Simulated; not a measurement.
# Pb2SrAl2, PBE: a self-consistent calculation at fixed positions

Program: an electronic-structure code (development build), plane waves with its own PAW datasets. The cell matches entry 7222882 of the Crystallography Open Database, at 1.023 times its volume per atom.

## Input

Lengths are in Å, energies in eV and positions fractional. Keys for the starting density, mixing and convergence are left out.

```yaml
crystal:
  lattice:
    - [0.0, 4.493636, 0.0]
    - [4.493636, 0.0, 0.0]
    - [2.246818, 2.246818, -5.637196]
  atoms:
    - { symbol: Pb, position: [0.378, 0.378, 0.244] }
    - { symbol: Pb, position: [0.622, 0.622, 0.756] }
    - { symbol: Sr, position: [0.0, 0.0, 0.0] }
    - { symbol: Al, position: [0.75, 0.25, 0.5] }
    - { symbol: Al, position: [0.25, 0.75, 0.5] }
kpoints:
  mp_grid: { grid: [4, 4, 3], shift: [0.0, 0.0, 0.0] }
magnetization:
  spin_polarized: false
scf:
  occupations: { method: fermi_dirac }
  lower_state_search: "off"
hamiltonian:
  pseudopotentials: { kind: paw }
  xc: pbe
basis:
  ecutwfc: 420
```

## Result

- Free energy: -28430.7987 eV per cell, -5686.1597 eV per atom (its zero depends on the PAW datasets)
- Energy extrapolated to zero smearing: -28430.7686 eV per cell
- Valence electrons: 44
- k-points at the start of the run: 17
- Spin: not polarised

Electrons near each atom are the smooth valence density's integral over a sphere (radii in Å: Pb 1.40, Sr 1.40, Al 1.40). The spheres may overlap, only waves up to 11 Å⁻¹ are summed, and the values aren't ionic charges.

| Atom | Electrons |
|---|---|
| Pb 1 | 12.44 |
| Pb 2 | 12.44 |
| Sr 3 | 8.09 |
| Al 4 | 2.20 |
| Al 5 | 2.20 |

Long-wave Fourier components of the smooth valence density, as its integral over the cell times exp(-iG·r), in electrons:

| h k l | d, Å | Re | Im |
|---|---|---|---|
| 0 0 1 | 5.637 | 4.64 | 0.00 |
| 0 1 0 | 4.174 | -7.90 | 0.00 |
| 0 1 1 | 4.174 | -7.91 | 0.00 |
| 1 0 0 | 4.174 | -7.90 | 0.00 |
| 1 0 1 | 4.174 | -7.91 | 0.00 |
| 1 1 1 | 3.178 | 19.6 | 0.00 |
| 1 -1 0 | 3.178 | 19.6 | 0.00 |
| 0 1 2 | 2.883 | 13.9 | 0.00 |
| 0 1 -1 | 2.883 | 13.9 | 0.00 |
| 1 0 2 | 2.883 | 13.9 | 0.00 |
| 1 0 -1 | 2.883 | 13.9 | 0.00 |
| 0 0 2 | 2.819 | -9.19 | 0.00 |
| 1 1 0 | 2.768 | 5.30 | 0.00 |
| 1 1 2 | 2.768 | 5.29 | 0.00 |

This state isn't known to be the ground state.
